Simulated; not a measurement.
# AgAlS2, r2SCAN: a self-consistent calculation at fixed positions

Program: an electronic-structure code (development build), plane waves with its own PAW datasets. The cell matches entry 7209296 of the Crystallography Open Database, at 1.019 times its volume per atom.

## Input

Lengths are in Å, energies in eV and positions fractional. Keys for the starting density, mixing and convergence are left out.

```yaml
crystal:
  lattice:
    - [3.52163, 0.0, 0.0]
    - [-1.760815, 3.049822, 0.0]
    - [0.0, 0.0, 6.882272]
  atoms:
    - { symbol: Ag, position: [0.3333, 0.6667, 0.545] }
    - { symbol: Al, position: [0.0, 0.0, 0.0] }
    - { symbol: S, position: [0.3333, 0.6667, 0.186] }
    - { symbol: S, position: [0.6667, 0.3333, 0.814] }
kpoints:
  mp_grid: { grid: [6, 6, 3], shift: [0.0, 0.0, 0.5] }
magnetization:
  spin_polarized: false
scf:
  occupations: { method: fermi_dirac }
  lower_state_search: "off"
hamiltonian:
  pseudopotentials: { kind: paw }
  xc: r2scan
basis:
  ecutwfc: 500
```

## Result

- Free energy: -9959.2799 eV per cell, -2489.8200 eV per atom (its zero depends on the PAW datasets)
- Energy extrapolated to zero smearing: -9959.2799 eV per cell
- Valence electrons: 34
- k-points at the start of the run: 34
- Spin: not polarised

Electrons near each atom are the smooth valence density's integral over a sphere (radii in Å: Ag 1.40, Al 1.40, S 1.32). The spheres may overlap, only waves up to 11 Å⁻¹ are summed, and the values aren't ionic charges.

| Atom | Electrons |
|---|---|
| Ag 1 | 17.95 |
| Al 2 | 2.35 |
| S 3 | 5.52 |
| S 4 | 5.53 |

Long-wave Fourier components of the smooth valence density, as the integral over the cell of the density times exp(-iG·r), in electrons:

| h k l | d, Å | Re | Im |
|---|---|---|---|
| 0 0 1 | 6.882 | -10.5 | 4.80 |
| 0 0 2 | 3.441 | 7.89 | -7.42 |
| 0 1 0 | 3.050 | -8.65 | 11.1 |
| 1 0 0 | 3.050 | -8.65 | -11.1 |
| 1 -1 0 | 3.050 | -8.66 | 11.1 |
| 0 1 1 | 2.788 | 5.94 | -11.6 |
| 0 1 -1 | 2.788 | 4.31 | -8.28 |
| 1 0 1 | 2.788 | 4.31 | 8.28 |
| 1 0 -1 | 2.788 | 5.94 | 11.6 |
| 1 -1 1 | 2.788 | 5.94 | -11.6 |
| 1 -1 -1 | 2.788 | 4.32 | -8.28 |
| 0 0 3 | 2.294 | -9.30 | 7.45 |
| 0 1 2 | 2.282 | 3.08 | 9.94 |
| 0 1 -2 | 2.282 | -9.69 | 4.63 |

This state isn't known to be the ground state.
